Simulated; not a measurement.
# RuGa, PBE: a self-consistent calculation at fixed positions

Program: an electronic-structure code (development build), plane waves with its own PAW datasets. The cell is disordered. It was generated, and needn't be a real material.

## Input

Lengths are in Å, energies in eV and positions fractional. Keys for the starting density, mixing and convergence are left out.

```yaml
crystal:
  lattice:
    - [3.416024, -0.153064, -0.578989]
    - [0.519735, 3.110887, -0.185079]
    - [0.495892, -0.502537, 2.431663]
  atoms:
    - { symbol: Ru, position: [0.915815, 0.333928, 0.017534] }
    - { symbol: Ga, position: [0.380374, 0.703762, 0.637494] }
kpoints:
  mp_grid: { grid: [5, 6, 7], shift: [0.0, 0.0, 0.0] }
magnetization:
  spin_polarized: false
scf:
  occupations: { method: fermi_dirac }
  lower_state_search: "off"
hamiltonian:
  pseudopotentials: { kind: paw }
  xc: pbe
basis:
  ecutwfc: 420
```

## Result

- Free energy: -9660.8537 eV per cell, -4830.4268 eV per atom (its zero depends on the PAW datasets)
- Energy extrapolated to zero smearing: -9660.8276 eV per cell
- Valence electrons: 29
- k-points at the start of the run: 106
- Spin: not polarised

Electrons near each atom are the smooth valence density's integral over a sphere (radii in Å: Ru 1.40, Ga 1.40). The spheres may overlap, only waves up to 11 Å⁻¹ are summed, and the values aren't ionic charges.

| Atom | Electrons |
|---|---|
| Ru 1 | 15.61 |
| Ga 2 | 12.89 |

Long-wave Fourier components of the smooth valence density, as the integral over the cell of the density times exp(-iG·r), in electrons:

| h k l | d, Å | Re | Im |
|---|---|---|---|
| 1 0 0 | 3.430 | 2.24 | -1.19 |
| 0 1 0 | 3.052 | -7.64 | 0.28 |
| 0 0 1 | 2.464 | 2.55 | 5.28 |
| 1 1 0 | 2.459 | 6.95 | -11.9 |
| 0 1 -1 | 2.173 | 4.06 | -8.99 |
| 1 -1 0 | 2.135 | -8.78 | 9.62 |
| 1 0 1 | 2.073 | 12.7 | 1.68 |
| 1 0 -1 | 1.936 | 4.03 | 9.92 |
| 1 1 -1 | 1.867 | -5.62 | -7.23 |
| 1 -1 1 | 1.806 | -6.36 | -3.04 |
| 0 1 1 | 1.734 | -5.97 | -8.70 |
| 2 0 0 | 1.715 | 2.50 | 9.75 |
| 1 1 1 | 1.636 | -1.43 | 1.86 |
| 2 1 0 | 1.594 | -3.67 | -4.39 |

This state isn't known to be the ground state.
